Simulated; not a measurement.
# F12Sb2Mn, PBE: a self-consistent calculation at fixed positions

Program: an electronic-structure code (development build), plane waves with its own PAW datasets. The cell matches entry 1535152 of the Crystallography Open Database, at 1.009 times its volume per atom.

## Input

Lengths are in Å, energies in eV and positions fractional. Keys for the starting density, mixing and convergence are left out.

```yaml
crystal:
  lattice:
    - [5.187962, 0.0, 0.0]
    - [2.566211, 4.938052, 0.0]
    - [0.129032, 2.703357, 8.486586]
  atoms:
    - { symbol: F, position: [0.958, 0.2364, 0.5706] }
    - { symbol: F, position: [0.042, 0.7636, 0.4294] }
    - { symbol: F, position: [0.975, 0.2397, 0.8626] }
    - { symbol: F, position: [0.025, 0.7603, 0.1374] }
    - { symbol: Sb, position: [0.23136, 0.99248, 0.76257] }
    - { symbol: Sb, position: [0.76864, 0.00752, 0.23743] }
    - { symbol: F, position: [0.519, 0.7717, 0.9325] }
    - { symbol: F, position: [0.481, 0.2283, 0.0675] }
    - { symbol: Mn, position: [0.5, 0.5, 0.5] }
    - { symbol: F, position: [0.4715, 0.7789, 0.631] }
    - { symbol: F, position: [0.5285, 0.2211, 0.369] }
    - { symbol: F, position: [0.05, 0.7649, 0.7903] }
    - { symbol: F, position: [0.95, 0.2351, 0.2097] }
    - { symbol: F, position: [0.4104, 0.232, 0.6904] }
    - { symbol: F, position: [0.5896, 0.768, 0.3096] }
kpoints:
  mp_grid: { grid: [4, 4, 2], shift: [0.5, 0.0, 0.5] }
magnetization:
  spin_polarized: false
scf:
  occupations: { method: fermi_dirac, width: 0.0833 }
  lower_state_search: "off"
hamiltonian:
  pseudopotentials: { kind: paw }
  xc: pbe
basis:
  ecutwfc: 420
```

## Result

- Free energy: -26565.2669 eV per cell, -1771.0178 eV per atom (its zero depends on the PAW datasets)
- Energy extrapolated to zero smearing: -26565.1544 eV per cell
- Valence electrons: 129
- k-points at the start of the run: 16
- Spin: not polarised

Electrons near each atom are the smooth valence density's integral over a sphere (radii in Å: F 0.96, Sb 1.40, Mn 1.40). The spheres may overlap, only waves up to 11 Å⁻¹ are summed, and the values aren't ionic charges.

| Atom | Electrons |
|---|---|
| F 1 | 6.74 |
| F 2 | 6.74 |
| F 3 | 6.74 |
| F 4 | 6.74 |
| Sb 5 | 14.43 |
| Sb 6 | 14.43 |
| F 7 | 6.74 |
| F 8 | 6.74 |
| Mn 9 | 14.06 |
| F 10 | 6.75 |
| F 11 | 6.75 |
| F 12 | 6.73 |
| F 13 | 6.73 |
| F 14 | 6.75 |
| F 15 | 6.75 |

Long-wave Fourier components of the smooth valence density, as the integral over the cell of the density times exp(-iG·r), in electrons:

| h k l | d, Å | Re | Im |
|---|---|---|---|
| 0 0 1 | 8.487 | -13.6 | 0.00 |
| 0 1 1 | 4.775 | 12.6 | 0.00 |
| 0 1 0 | 4.705 | 18.6 | 0.00 |
| 1 0 0 | 4.563 | -8.49 | 0.00 |
| 1 1 0 | 4.523 | 16.8 | 0.00 |
| 1 1 1 | 4.287 | 16.7 | 0.00 |
| 1 0 -1 | 4.261 | -16.0 | 0.00 |
| 0 0 2 | 4.243 | -15.9 | 0.00 |
| 1 0 1 | 3.814 | 40.4 | 0.00 |
| 0 1 2 | 3.771 | -40.4 | 0.00 |
| 1 1 -1 | 3.749 | -39.5 | 0.00 |
| 0 1 -1 | 3.670 | 13.0 | 0.00 |
| 1 1 2 | 3.377 | 12.8 | 0.00 |
| 1 0 -2 | 3.335 | -14.9 | 0.00 |

This state isn't known to be the ground state. Spin polarisation was switched off, and a magnetic state may lie much lower.
